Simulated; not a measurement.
# Cd2Ti2O6, a composed functional: a self-consistent calculation at fixed positions

Program: an electronic-structure code (development build), plane waves with its own PAW datasets. The cell is strained, with displaced atoms. It was generated, and needn't be a real material.

## Input

Lengths are in Å, energies in eV and positions fractional. Keys for the starting density, mixing and convergence are left out.

```yaml
crystal:
  lattice:
    - [2.350647, -1.934182, -4.410911]
    - [-0.045754, 2.81403, -4.257102]
    - [3.412067, 1.867846, 4.427305]
  atoms:
    - { symbol: Cd, position: [0.315226, 0.349783, 0.026807] }
    - { symbol: Cd, position: [0.607195, 0.691023, 0.951324] }
    - { symbol: Ti, position: [0.190057, 0.139328, 0.461118] }
    - { symbol: Ti, position: [0.818423, 0.837588, 0.541483] }
    - { symbol: O, position: [0.576515, 0.941316, 0.766256] }
    - { symbol: O, position: [0.30743, 0.501941, 0.790287] }
    - { symbol: O, position: [0.958777, 0.253463, 0.797064] }
    - { symbol: O, position: [0.486841, 0.022042, 0.242213] }
    - { symbol: O, position: [0.710187, 0.489431, 0.211843] }
    - { symbol: O, position: [0.01306, 0.701999, 0.222334] }
kpoints:
  mp_grid: { grid: [4, 4, 4], shift: [0.5, 0.0, 0.0] }
magnetization:
  spin_polarized: false
scf:
  occupations: { method: fermi_dirac }
  lower_state_search: "off"
hamiltonian:
  pseudopotentials: { kind: paw }
  xc: { exchange: { b88: 0.48, slater: 0.52 }, correlation: pbe }
basis:
  ecutwfc: 420
```

## Result

- Free energy: -24598.9859 eV per cell, -2459.8986 eV per atom (its zero depends on the PAW datasets)
- Energy extrapolated to zero smearing: -24598.9352 eV per cell
- Valence electrons: 100
- k-points at the start of the run: 32
- Spin: not polarised

Electrons near each atom are the smooth valence density's integral over a sphere (radii in Å: Cd 1.40, Ti 1.40, O 0.95). The spheres may overlap, only waves up to 11 Å⁻¹ are summed, and the values aren't ionic charges.

| Atom | Electrons |
|---|---|
| Cd 1 | 19.84 |
| Cd 2 | 20.14 |
| Ti 3 | 10.70 |
| Ti 4 | 11.14 |
| O 5 | 5.70 |
| O 6 | 5.79 |
| O 7 | 5.64 |
| O 8 | 5.73 |
| O 9 | 5.66 |
| O 10 | 5.64 |

Long-wave Fourier components of the smooth valence density, as its integral over the cell times exp(-iG·r), in electrons:

| h k l | d, Å | Re | Im |
|---|---|---|---|
| 0 0 1 | 4.946 | 20.3 | 2.21 |
| 1 0 0 | 4.426 | -14.9 | -1.81 |
| 1 1 -1 | 4.350 | -6.78 | -3.36 |
| 0 1 0 | 4.270 | -6.98 | 3.30 |
| 1 0 -1 | 4.027 | -19.2 | -1.46 |
| 0 1 -1 | 3.837 | -22.6 | -0.63 |
| 1 1 0 | 3.780 | -27.4 | -1.00 |
| 1 1 -2 | 2.918 | -26.4 | -1.97 |
| 1 0 1 | 2.861 | -22.6 | -5.73 |
| 0 1 1 | 2.845 | -23.7 | 0.79 |
| 2 1 -1 | 2.674 | 23.6 | 5.37 |
| 1 -1 0 | 2.656 | 28.0 | 9.71 |
| 1 2 -1 | 2.551 | 24.9 | -0.85 |
| 1 0 -2 | 2.548 | -5.32 | -2.84 |

This state isn't known to be the ground state.
